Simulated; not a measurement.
# Fe2O2, r2SCAN +U: a self-consistent calculation at fixed positions

Program: an electronic-structure code (development build), plane waves with its own PAW datasets. The cell is a known structure type with other elements put in, at an estimated volume. It was generated, and needn't be a real material.

## Input

Lengths are in Å, energies in eV and positions fractional. Keys for the starting density, mixing and convergence are left out.

```yaml
crystal:
  lattice:
    - [2.874446, 2.874446, 0.0]
    - [0.0, 2.874446, 4.982373]
    - [2.874446, 0.0, 4.982373]
  atoms:
    - { symbol: Fe, position: [0.0, 0.0, 0.0], spin: 4.0 }
    - { symbol: Fe, position: [0.5, 0.5, 0.5], spin: -4.0 }
    - { symbol: O, position: [0.25, 0.25, 0.25] }
    - { symbol: O, position: [0.75, 0.75, 0.75] }
kpoints:
  mp_grid: { grid: [5, 5, 5], shift: [0.0, 0.0, 0.0] }
magnetization:
  spin_polarized: true
scf:
  occupations: { method: cold, width: 0.0233 }
hamiltonian:
  pseudopotentials: { kind: paw }
  xc: r2scan
  hubbard:
    projectors: all-electron-ortho-atomic
    sites: [{ species: Fe, l: d, u_eff: 1.8 }]
    double_counting: amf
basis:
  ecutwfc: 500
```

## Result

- Free energy: -10097.7102 eV per cell, -2524.4276 eV per atom (its zero depends on the PAW datasets)
- Energy extrapolated to zero smearing: -10097.7102 eV per cell
- Valence electrons: 44
- k-points at the start of the run: 63 (the crystal's symmetry wasn't imposed)
- Spin: collinear
- Total spin moment of the cell: about -2.1 μB

Electrons near each atom are the smooth valence density's integral over a sphere (radii in Å: Fe 1.40, O 0.95). The spheres may overlap, only waves up to 11 Å⁻¹ are summed, and the values aren't ionic charges. The spin moments are the program's own, from other spheres that don't overlap.

| Atom | Electrons | Spin moment, μB |
|---|---|---|
| Fe 1 | 14.65 | 3.53 |
| Fe 2 | 14.68 | -3.37 |
| O 3 | 5.19 | -1.19 |
| O 4 | 5.19 | -1.19 |

Long-wave Fourier components of the smooth valence density, as its integral over the cell times exp(-iG·r), in electrons:

| h k l | d, Å | Re | Im |
|---|---|---|---|
| 0 1 1 | 4.982 | 16.6 | 0.00 |
| 0 1 0 | 3.764 | -0.03 | 0.00 |
| 1 0 0 | 3.764 | -0.03 | 0.00 |
| 0 0 1 | 3.764 | -0.03 | 0.00 |
| 1 1 1 | 3.764 | -0.03 | 0.00 |
| 1 0 1 | 2.874 | 13.5 | 0.00 |
| 1 1 0 | 2.874 | 13.5 | 0.00 |
| 0 2 2 | 2.491 | 28.0 | 0.00 |
| 1 1 2 | 2.490 | 27.6 | 0.00 |
| 1 -1 0 | 2.490 | 27.6 | 0.00 |
| 1 0 -1 | 2.490 | 27.6 | 0.00 |
| 1 2 1 | 2.490 | 27.6 | 0.00 |
| 2 1 1 | 2.033 | 23.0 | 0.00 |
| 0 1 -1 | 2.033 | 23.0 | 0.00 |

This state isn't known to be the ground state.
